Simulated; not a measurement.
# RbLiGa, r2SCAN: a self-consistent calculation at fixed positions

Program: an electronic-structure code (development build), plane waves with its own PAW datasets. The cell is a known structure type with other elements put in, then strained and with its atoms displaced. It was generated, and needn't be a real material.

## Input

Lengths are in Å, energies in eV and positions fractional. Keys for the starting density, mixing and convergence are left out.

```yaml
crystal:
  lattice:
    - [-0.029699, 3.5187, 3.557136]
    - [3.47989, -0.046337, 3.573774]
    - [3.43475, 3.490199, -0.001197]
  atoms:
    - { symbol: Rb, position: [0.512034, 0.515297, 0.486832] }
    - { symbol: Li, position: [0.001338, 0.006646, 0.93876] }
    - { symbol: Ga, position: [0.213571, 0.279749, 0.189638] }
kpoints:
  mp_grid: { grid: [5, 5, 5], shift: [0.0, 0.0, 0.0] }
magnetization:
  spin_polarized: false
scf:
  occupations: { method: gaussian, width: 0.0951 }
  lower_state_search: "off"
hamiltonian:
  pseudopotentials: { kind: paw }
  xc: r2scan
basis:
  ecutwfc: 500
```

## Result

- Free energy: -7271.6092 eV per cell, -2423.8697 eV per atom (its zero depends on the PAW datasets)
- Energy extrapolated to zero smearing: -7271.6042 eV per cell
- Valence electrons: 25
- k-points at the start of the run: 63
- Spin: not polarised

Electrons near each atom are the smooth valence density's integral over a sphere (radii in Å: Rb 1.40, Li 1.40, Ga 1.40). The spheres may overlap, only waves up to 11 Å⁻¹ are summed, and the values aren't ionic charges.

| Atom | Electrons |
|---|---|
| Rb 1 | 7.55 |
| Li 2 | 2.48 |
| Ga 3 | 11.83 |

Long-wave Fourier components of the smooth valence density, as its integral over the cell times exp(-iG·r), in electrons:

| h k l | d, Å | Re | Im |
|---|---|---|---|
| 0 1 0 | 4.108 | -5.48 | -9.83 |
| 1 0 0 | 4.082 | -1.08 | -9.83 |
| 0 0 1 | 4.037 | 0.28 | -9.38 |
| 1 1 1 | 4.036 | -7.85 | 10.6 |
| 1 1 0 | 3.566 | -2.99 | -1.37 |
| 1 0 1 | 3.527 | -1.26 | -4.85 |
| 0 1 1 | 3.472 | -2.87 | -1.27 |
| 0 1 -1 | 2.514 | 11.5 | -5.59 |
| 2 1 1 | 2.501 | 11.1 | 4.89 |
| 1 -1 0 | 2.501 | 12.2 | 3.38 |
| 1 2 1 | 2.493 | 12.5 | 1.74 |
| 1 0 -1 | 2.482 | 12.6 | -2.34 |
| 1 1 2 | 2.448 | 9.82 | 6.75 |
| 1 2 0 | 2.153 | 0.36 | 7.67 |

This state isn't known to be the ground state.
